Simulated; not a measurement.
# Se2Cu3I2O5, PBE: a self-consistent calculation at fixed positions

Program: an electronic-structure code (development build), plane waves with its own PAW datasets. The cell is a crystal's, with a point defect. It was generated, and needn't be a real material.

## Input

Lengths are in Å, energies in eV and positions fractional. Keys for the starting density, mixing and convergence are left out.

```yaml
crystal:
  lattice:
    - [4.876462, 3.280269, -0.016861]
    - [4.799188, -3.169222, 0.066437]
    - [2.801059, 0.127919, -7.53484]
  atoms:
    - { symbol: Se, position: [0.832064, 0.853459, 0.737744] }
    - { symbol: Se, position: [0.158065, 0.161105, 0.263614] }
    - { symbol: Cu, position: [0.994411, 0.989022, 0.003831] }
    - { symbol: Cu, position: [0.431502, 0.428541, 0.832897] }
    - { symbol: Cu, position: [0.56524, 0.588015, 0.174253] }
    - { symbol: I, position: [0.296907, 0.286115, 0.642937] }
    - { symbol: I, position: [0.712688, 0.701103, 0.37767] }
    - { symbol: O, position: [0.882201, 0.270114, 0.139932] }
    - { symbol: O, position: [0.269278, 0.879133, 0.146666] }
    - { symbol: O, position: [0.117826, 0.716498, 0.841755] }
    - { symbol: O, position: [0.345228, 0.351273, 0.131292] }
    - { symbol: O, position: [0.660832, 0.637533, 0.864536] }
kpoints:
  mp_grid: { grid: [4, 4, 3], shift: [0.5, 0.5, 0.5] }
magnetization:
  spin_polarized: false
scf:
  occupations: { method: fermi_dirac }
  lower_state_search: "off"
hamiltonian:
  pseudopotentials: { kind: paw }
  xc: pbe
basis:
  ecutwfc: 420
```

## Result

- Free energy: -48667.7463 eV per cell, -4055.6455 eV per atom (its zero depends on the PAW datasets)
- Energy extrapolated to zero smearing: -48667.6530 eV per cell
- Valence electrons: 153
- k-points at the start of the run: 24
- Spin: not polarised

Electrons near each atom are the smooth valence density's integral over a sphere (radii in Å: Se 1.40, Cu 1.40, I 1.40, O 0.95). The spheres may overlap, only waves up to 11 Å⁻¹ are summed, and the values aren't ionic charges.

| Atom | Electrons |
|---|---|
| Se 1 | 15.24 |
| Se 2 | 15.48 |
| Cu 3 | 18.38 |
| Cu 4 | 18.54 |
| Cu 5 | 18.65 |
| I 6 | 15.11 |
| I 7 | 15.11 |
| O 8 | 5.57 |
| O 9 | 5.62 |
| O 10 | 5.59 |
| O 11 | 5.60 |
| O 12 | 5.57 |

Long-wave Fourier components of the smooth valence density, as its integral over the cell times exp(-iG·r), in electrons:

| h k l | d, Å | Re | Im |
|---|---|---|---|
| 0 0 1 | 7.547 | 30.1 | -3.50 |
| 1 0 0 | 5.290 | -5.98 | -4.36 |
| 0 1 0 | 5.225 | -9.58 | 5.22 |
| 1 0 1 | 4.867 | 10.1 | -4.78 |
| 0 1 1 | 4.702 | 3.22 | -1.00 |
| 1 1 1 | 4.663 | -14.6 | -3.06 |
| 1 1 0 | 4.543 | 8.61 | -3.13 |
| 0 1 -1 | 3.980 | 3.05 | 4.99 |
| 1 0 -1 | 3.942 | 2.37 | -3.19 |
| 0 0 2 | 3.774 | -32.8 | -4.62 |
| 1 1 2 | 3.566 | 6.74 | -1.29 |
| 1 0 2 | 3.454 | 3.81 | 4.24 |
| 1 1 -1 | 3.409 | 93.4 | 2.52 |
| 0 1 2 | 3.353 | -1.30 | -5.80 |

This state isn't known to be the ground state.
